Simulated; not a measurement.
# Ni4NZn, PBEsol +U: a self-consistent calculation at fixed positions

Program: an electronic-structure code (development build), plane waves with its own PAW datasets. The cell is a known structure type with other elements put in, at an estimated volume. It was generated, and needn't be a real material.

## Input

Lengths are in Å, energies in eV and positions fractional. Keys for the starting density, mixing and convergence are left out.

```yaml
crystal:
  lattice:
    - [0.0, 3.30529159, 3.30529159]
    - [3.30529159, 0.0, 3.30529159]
    - [3.30529159, 3.30529159, 0.0]
  atoms:
    - { symbol: Ni, position: [0.625, 0.625, 0.625], spin: 2.0 }
    - { symbol: Ni, position: [0.125, 0.625, 0.625], spin: 2.0 }
    - { symbol: Ni, position: [0.625, 0.625, 0.125], spin: 2.0 }
    - { symbol: Ni, position: [0.625, 0.125, 0.625], spin: 2.0 }
    - { symbol: "N", position: [0.0, 0.0, 0.0], spin: 0.0 }
    - { symbol: Zn, position: [0.25, 0.25, 0.25], spin: 0.0 }
  symmetry: { detect: false, time_reversal: true }
kpoints:
  mp_grid: { grid: [5, 5, 5], shift: [0.0, 0.0, 0.0] }
magnetization:
  spin_polarized: true
scf:
  occupations: { method: fermi_dirac }
  lower_state_search: "off"
hamiltonian:
  pseudopotentials: { kind: paw }
  xc: pbesol
  hubbard:
    projectors: all-electron-ortho-atomic
    sites: [{ species: Ni, l: d, u_eff: 6.98 }]
basis:
  ecutwfc: 420
```

## Result

- Free energy: -26864.5425 eV per cell, -4477.4238 eV per atom (its zero depends on the PAW datasets)
- Energy extrapolated to zero smearing: -26864.4966 eV per cell
- Valence electrons: 89
- k-points at the start of the run: 63
- Spin: collinear
- Total spin moment of the cell: about 3.9 μB

Electrons near each atom are the smooth valence density's integral over a sphere (radii in Å: Ni 1.38, N 1.02, Zn 1.40). The spheres may overlap, only waves up to 11 Å⁻¹ are summed, and the values aren't ionic charges. The spin moments are the program's own, from other spheres that don't overlap.

| Atom | Electrons | Spin moment, μB |
|---|---|---|
| Ni 1 | 17.77 | 0.96 |
| Ni 2 | 17.77 | 0.96 |
| Ni 3 | 17.77 | 0.96 |
| Ni 4 | 17.77 | 0.96 |
| N 5 | 4.31 | -0.10 |
| Zn 6 | 11.14 | -0.02 |

Long-wave Fourier components of the smooth valence density, as its integral over the cell times exp(-iG·r), in electrons:

| h k l | d, Å | Re | Im |
|---|---|---|---|
| 0 0 1 | 3.817 | -17.3 | 11.8 |
| 0 1 0 | 3.817 | -17.3 | 11.8 |
| 1 0 0 | 3.817 | -17.3 | 11.8 |
| 1 1 1 | 3.817 | -17.3 | -11.8 |
| 0 1 1 | 3.305 | -5.21 | 0.00 |
| 1 0 1 | 3.305 | -5.22 | 0.00 |
| 1 1 0 | 3.305 | -5.22 | 0.00 |
| 0 1 -1 | 2.337 | 10.0 | 0.00 |
| 1 0 -1 | 2.337 | 9.74 | 0.01 |
| 1 1 2 | 2.337 | 9.74 | 0.01 |
| 1 2 1 | 2.337 | 9.74 | -0.01 |
| 1 -1 0 | 2.337 | 9.74 | -0.01 |
| 2 1 1 | 2.337 | 10.0 | 0.00 |
| 0 1 2 | 1.993 | 16.6 | 21.1 |

This state isn't known to be the ground state.
